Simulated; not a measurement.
# YO6Ba2Sc, a composed functional: a self-consistent calculation at fixed positions

Program: an electronic-structure code (development build), plane waves with its own PAW datasets. The cell is a known structure type with other elements put in, then strained and with its atoms displaced. It was generated, and needn't be a real material.

## Input

Lengths are in Å, energies in eV and positions fractional. Keys for the starting density, mixing and convergence are left out.

```yaml
crystal:
  lattice:
    - [0.035642, 4.056451, 4.213521]
    - [4.244119, -0.036477, 4.28564]
    - [4.133661, 4.018112, 0.073981]
  atoms:
    - { symbol: "Y", position: [0.974987, 0.996982, 0.014772] }
    - { symbol: O, position: [0.725712, 0.276424, 0.255167] }
    - { symbol: O, position: [0.276519, 0.717314, 0.271154] }
    - { symbol: O, position: [0.260841, 0.739304, 0.744726] }
    - { symbol: O, position: [0.721461, 0.252435, 0.739858] }
    - { symbol: O, position: [0.268085, 0.274502, 0.722715] }
    - { symbol: O, position: [0.729266, 0.749563, 0.255458] }
    - { symbol: Ba, position: [0.292026, 0.24006, 0.251815] }
    - { symbol: Ba, position: [0.762499, 0.736189, 0.749547] }
    - { symbol: Sc, position: [0.509495, 0.519711, 0.491266] }
kpoints:
  mp_grid: { grid: [4, 4, 4], shift: [0.5, 0.5, 0.0] }
magnetization:
  spin_polarized: false
scf:
  occupations: { method: gaussian, width: 0.0524 }
  lower_state_search: "off"
hamiltonian:
  pseudopotentials: { kind: paw }
  xc:
    exchange: { pbe: { weight: 1.0, kappa: 0.891, mu: 0.116 } }
    correlation: pbesol
basis:
  ecutwfc: 420
```

## Result

- Free energy: -20983.3696 eV per cell, -2098.3370 eV per atom (its zero depends on the PAW datasets)
- Energy extrapolated to zero smearing: -20983.3589 eV per cell
- Valence electrons: 78
- k-points at the start of the run: 32
- Spin: not polarised

Electrons near each atom are the smooth valence density's integral over a sphere (radii in Å: Y 1.40, O 0.95, Ba 1.40, Sc 1.40). The spheres may overlap, only waves up to 11 Å⁻¹ are summed, and the values aren't ionic charges.

| Atom | Electrons |
|---|---|
| Y 1 | 9.40 |
| O 2 | 5.63 |
| O 3 | 5.65 |
| O 4 | 5.63 |
| O 5 | 5.67 |
| O 6 | 5.54 |
| O 7 | 5.73 |
| Ba 8 | 7.41 |
| Ba 9 | 7.38 |
| Sc 10 | 11.36 |

Long-wave Fourier components of the smooth valence density, as its integral over the cell times exp(-iG·r), in electrons:

| h k l | d, Å | Re | Im |
|---|---|---|---|
| 0 1 0 | 4.869 | -4.08 | 1.23 |
| 1 1 1 | 4.811 | -2.47 | 1.56 |
| 1 0 0 | 4.761 | -6.32 | 1.87 |
| 0 0 1 | 4.701 | -3.32 | -1.24 |
| 1 1 0 | 4.211 | 14.7 | 2.57 |
| 0 1 1 | 4.169 | 14.8 | -0.78 |
| 1 0 1 | 4.055 | 15.2 | 3.81 |
| 1 2 1 | 3.015 | 9.51 | 1.38 |
| 1 -1 0 | 2.933 | 9.45 | 0.24 |
| 2 1 1 | 2.922 | 9.14 | -2.06 |
| 0 1 -1 | 2.920 | 9.37 | -0.34 |
| 1 0 -1 | 2.912 | 8.99 | 0.00 |
| 1 1 2 | 2.881 | 9.02 | -0.77 |
| 1 2 0 | 2.556 | 0.40 | 2.11 |

This state isn't known to be the ground state.
